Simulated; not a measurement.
# Rb2Te2Au2, a composed functional: a self-consistent calculation at fixed positions

Program: an electronic-structure code (development build), plane waves with its own PAW datasets. The cell is strained, with displaced atoms. It was generated, and needn't be a real material.

## Input

Lengths are in Å, energies in eV and positions fractional. Keys for the starting density, mixing and convergence are left out.

```yaml
crystal:
  lattice:
    - [4.636243, 0.002597, -0.001346]
    - [-2.315873, 4.025852, -0.002487]
    - [-0.002984, -0.008089, 10.284338]
  atoms:
    - { symbol: Rb, position: [0.025147, 0.029685, 0.006012] }
    - { symbol: Rb, position: [0.984399, 0.997428, 0.494885] }
    - { symbol: Te, position: [0.307789, 0.686839, 0.768541] }
    - { symbol: Te, position: [0.681107, 0.361817, 0.250672] }
    - { symbol: Au, position: [0.325188, 0.668574, 0.258579] }
    - { symbol: Au, position: [0.639718, 0.34786, 0.754109] }
kpoints:
  mp_grid: { grid: [5, 5, 2], shift: [0.0, 0.5, 0.5] }
magnetization:
  spin_polarized: false
scf:
  occupations: { method: methfessel_paxton, width: 0.0559 }
  lower_state_search: "off"
hamiltonian:
  pseudopotentials: { kind: paw }
  xc: { exchange: { rpw86: 0.31, slater: 0.69 }, correlation: pbe }
basis:
  ecutwfc: 420
```

## Result

- Free energy: -45895.9937 eV per cell, -7649.3323 eV per atom (its zero depends on the PAW datasets)
- Energy extrapolated to zero smearing: -45895.9937 eV per cell
- Valence electrons: 88
- k-points at the start of the run: 25
- Spin: not polarised

Electrons near each atom are the smooth valence density's integral over a sphere (radii in Å: Rb 1.40, Te 1.40, Au 1.40). The spheres may overlap, only waves up to 11 Å⁻¹ are summed, and the values aren't ionic charges.

| Atom | Electrons |
|---|---|
| Rb 1 | 7.46 |
| Rb 2 | 7.45 |
| Te 3 | 14.17 |
| Te 4 | 14.19 |
| Au 5 | 17.89 |
| Au 6 | 17.87 |

Long-wave Fourier components of the smooth valence density, as the integral over the cell of the density times exp(-iG·r), in electrons:

| h k l | d, Å | Re | Im |
|---|---|---|---|
| 0 0 1 | 10.284 | 1.20 | -0.64 |
| 0 0 2 | 5.142 | -44.4 | 5.60 |
| 0 1 0 | 4.027 | -16.2 | 1.68 |
| 1 0 0 | 4.020 | -13.6 | -2.39 |
| 1 -1 0 | 4.016 | -13.8 | -3.82 |
| 0 1 -1 | 3.752 | -4.98 | -2.12 |
| 0 1 1 | 3.748 | 4.16 | 0.57 |
| 1 0 -1 | 3.746 | 2.10 | 0.50 |
| 1 0 1 | 3.743 | -2.85 | -3.83 |
| 1 -1 1 | 3.741 | 6.52 | 0.05 |
| 1 -1 -1 | 3.741 | -7.70 | -0.67 |
| 0 0 3 | 3.428 | -2.30 | -0.52 |
| 0 1 -2 | 3.173 | 34.5 | -0.69 |
| 1 0 -2 | 3.169 | 27.0 | 3.08 |

This state isn't known to be the ground state.
